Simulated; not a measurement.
# Nb2N4, r2SCAN: a self-consistent calculation at fixed positions

Program: an electronic-structure code (development build), plane waves with its own PAW datasets. The cell is a known structure type with other elements put in, at an estimated volume. It was generated, and needn't be a real material.

## Input

Lengths are in Å, energies in eV and positions fractional. Keys for the starting density, mixing and convergence are left out.

```yaml
crystal:
  lattice:
    - [4.89307823, 0.0, 0.0]
    - [0.0, 4.89307823, 0.0]
    - [0.0, 0.0, 3.06076137]
  atoms:
    - { symbol: Nb, position: [0.0, 0.0, 0.0] }
    - { symbol: Nb, position: [0.5, 0.5, 0.5] }
    - { symbol: "N", position: [0.2924, 0.2924, 0.0] }
    - { symbol: "N", position: [0.2076, 0.7924, 0.5] }
    - { symbol: "N", position: [0.7076, 0.7076, 0.0] }
    - { symbol: "N", position: [0.7924, 0.2076, 0.5] }
kpoints:
  mp_grid: { grid: [4, 4, 6], shift: [0.0, 0.0, 0.0] }
magnetization:
  spin_polarized: false
scf:
  occupations: { method: tetrahedron }
  lower_state_search: "off"
hamiltonian:
  pseudopotentials: { kind: paw }
  xc: r2scan
basis:
  ecutwfc: 500
```

## Result

- Free energy: -10668.0671 eV per cell, -1778.0112 eV per atom (its zero depends on the PAW datasets)
- Valence electrons: 46
- k-points at the start of the run: 24
- Spin: not polarised

Electrons near each atom are the smooth valence density's integral over a sphere (radii in Å: Nb 1.40, N 1.02). The spheres may overlap, only waves up to 11 Å⁻¹ are summed, and the values aren't ionic charges.

| Atom | Electrons |
|---|---|
| Nb 1 | 11.78 |
| Nb 2 | 11.78 |
| N 3 | 4.90 |
| N 4 | 4.90 |
| N 5 | 4.90 |
| N 6 | 4.90 |

Long-wave Fourier components of the smooth valence density, as its integral over the cell times exp(-iG·r), in electrons:

| h k l | d, Å | Re | Im |
|---|---|---|---|
| 1 1 0 | 3.460 | 16.3 | 0.00 |
| 1 -1 0 | 3.460 | 16.3 | 0.00 |
| 0 1 1 | 2.595 | 8.04 | 0.00 |
| 0 1 -1 | 2.595 | 8.04 | 0.00 |
| 1 0 1 | 2.595 | 8.04 | 0.00 |
| 1 0 -1 | 2.595 | 8.04 | 0.00 |
| 0 2 0 | 2.446 | 0.71 | 0.00 |
| 2 0 0 | 2.446 | 0.71 | 0.00 |
| 1 1 1 | 2.292 | -9.57 | 0.00 |
| 1 1 -1 | 2.292 | -9.57 | 0.00 |
| 1 -1 1 | 2.292 | 9.57 | 0.00 |
| 1 -1 -1 | 2.292 | 9.57 | 0.00 |
| 1 2 0 | 2.188 | 4.67 | 0.00 |
| 1 -2 0 | 2.188 | -4.67 | 0.00 |

This state isn't known to be the ground state.
